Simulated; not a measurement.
# Pd2Ta, r2SCAN: a self-consistent calculation at fixed positions

Program: an electronic-structure code (development build), plane waves with its own PAW datasets. The cell matches entry 1523675 of the Crystallography Open Database, at 1.008 times its volume per atom.

## Input

Lengths are in Å, energies in eV and positions fractional. Keys for the starting density, mixing and convergence are left out.

```yaml
crystal:
  lattice:
    - [-1.45179519, 4.20950421, 1.89996677]
    - [1.45179519, -4.20950421, 1.89996677]
    - [1.45179519, 4.20950421, -1.89996677]
  atoms:
    - { symbol: Pd, position: [0.339, 0.0, 0.339] }
    - { symbol: Pd, position: [0.661, 0.0, 0.661] }
    - { symbol: Ta, position: [0.0, 0.0, 0.0] }
kpoints:
  mp_grid: { grid: [5, 8, 7], shift: [0.5, 0.0, 0.5] }
magnetization:
  spin_polarized: false
scf:
  occupations: { method: fermi_dirac, width: 0.0793 }
  lower_state_search: "off"
hamiltonian:
  pseudopotentials: { kind: paw }
  xc: r2scan
basis:
  ecutwfc: 500
```

## Result

- Free energy: -23917.1855 eV per cell, -7972.3952 eV per atom (its zero depends on the PAW datasets)
- Energy extrapolated to zero smearing: -23917.1690 eV per cell
- Valence electrons: 49
- k-points at the start of the run: 141
- Spin: not polarised

Electrons near each atom are the smooth valence density's integral over a sphere (radii in Å: Pd 1.40, Ta 1.40). The spheres may overlap, only waves up to 11 Å⁻¹ are summed, and the values aren't ionic charges.

| Atom | Electrons |
|---|---|
| Pd 1 | 17.57 |
| Pd 2 | 17.57 |
| Ta 3 | 11.20 |

Long-wave Fourier components of the smooth valence density, as its integral over the cell times exp(-iG·r), in electrons:

| h k l | d, Å | Re | Im |
|---|---|---|---|
| 1 -1 1 | 4.210 | -3.55 | 0.00 |
| 0 1 -1 | 3.463 | -6.10 | 0.00 |
| 1 0 0 | 3.463 | -6.10 | 0.00 |
| 0 0 1 | 2.745 | -5.70 | 0.00 |
| 1 -1 0 | 2.745 | -5.70 | 0.00 |
| 0 1 0 | 2.307 | 22.3 | 0.00 |
| 1 0 -1 | 2.307 | 22.3 | 0.00 |
| 1 -2 2 | 2.257 | 21.7 | 0.00 |
| 2 -1 1 | 2.257 | 21.7 | 0.00 |
| 2 -2 2 | 2.105 | -6.07 | 0.00 |
| 2 -1 0 | 2.023 | -3.06 | 0.00 |
| 0 1 -2 | 2.023 | -3.05 | 0.00 |
| 1 0 1 | 2.023 | -3.05 | 0.00 |
| 1 -2 1 | 2.023 | -3.05 | 0.00 |

This state isn't known to be the ground state.
